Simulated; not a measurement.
# CaTiO3, a composed functional: a self-consistent calculation at fixed positions

Program: an electronic-structure code (development build), plane waves with its own PAW datasets. The cell matches entry 1567490 of the Crystallography Open Database, at 0.979 times its volume per atom.

## Input

Lengths are in Å, energies in eV and positions fractional. Keys for the starting density, mixing and convergence are left out.

```yaml
crystal:
  lattice:
    - [3.86898844, 0.0, 0.0]
    - [0.0, 3.86898844, 0.0]
    - [0.0, 0.0, 3.86898844]
  atoms:
    - { symbol: Ca, position: [0.0, 0.0, 0.0] }
    - { symbol: Ti, position: [0.5, 0.5, 0.5] }
    - { symbol: O, position: [0.0, 0.5, 0.5] }
    - { symbol: O, position: [0.5, 0.0, 0.5] }
    - { symbol: O, position: [0.5, 0.5, 0.0] }
kpoints:
  mp_grid: { grid: [2, 2, 2], shift: [0, 0, 0] }
magnetization:
  spin_polarized: false
scf:
  occupations: { method: methfessel_paxton, width: 0.1124 }
hamiltonian:
  pseudopotentials: { kind: paw }
  xc: { exchange: pbe, correlation: pbe, exx: { coeff: 0.211 } }
basis:
  ecutwfc: 420
```

## Result

The hybrid ran on the mesh above. Its free energy and density were then corrected to a 5×5×5 mesh, by adding the change that a PBE run showed between the two meshes.

- Free energy: -6027.4305 eV per cell, -1205.4861 eV per atom (its zero depends on the PAW datasets)
- Valence electrons: 40
- k-points at the start of the run: 4
- Spin: not polarised

Electrons near each atom are the smooth valence density's integral over a sphere (radii in Å: Ca 1.40, Ti 1.40, O 0.95). The spheres may overlap, only waves up to 11 Å⁻¹ are summed, and the values aren't ionic charges.

| Atom | Electrons |
|---|---|
| Ca 1 | 8.32 |
| Ti 2 | 12.16 |
| O 3 | 5.78 |
| O 4 | 5.78 |
| O 5 | 5.78 |

Long-wave Fourier components of the smooth valence density, as its integral over the cell times exp(-iG·r), in electrons:

| h k l | d, Å | Re | Im |
|---|---|---|---|
| 0 0 1 | 3.869 | -6.89 | 0.00 |
| 0 1 0 | 3.869 | -6.89 | 0.00 |
| 1 0 0 | 3.869 | -6.89 | 0.00 |
| 0 1 1 | 2.736 | 7.45 | 0.00 |
| 0 1 -1 | 2.736 | 7.45 | 0.00 |
| 1 0 1 | 2.736 | 7.45 | 0.00 |
| 1 0 -1 | 2.736 | 7.45 | 0.00 |
| 1 1 0 | 2.736 | 7.45 | 0.00 |
| 1 -1 0 | 2.736 | 7.45 | 0.00 |
| 1 1 1 | 2.234 | 9.31 | 0.00 |
| 1 1 -1 | 2.234 | 9.31 | 0.00 |
| 1 -1 1 | 2.234 | 9.31 | 0.00 |
| 1 -1 -1 | 2.234 | 9.31 | 0.00 |
| 0 0 2 | 1.935 | 16.6 | 0.00 |

This state isn't known to be the ground state.
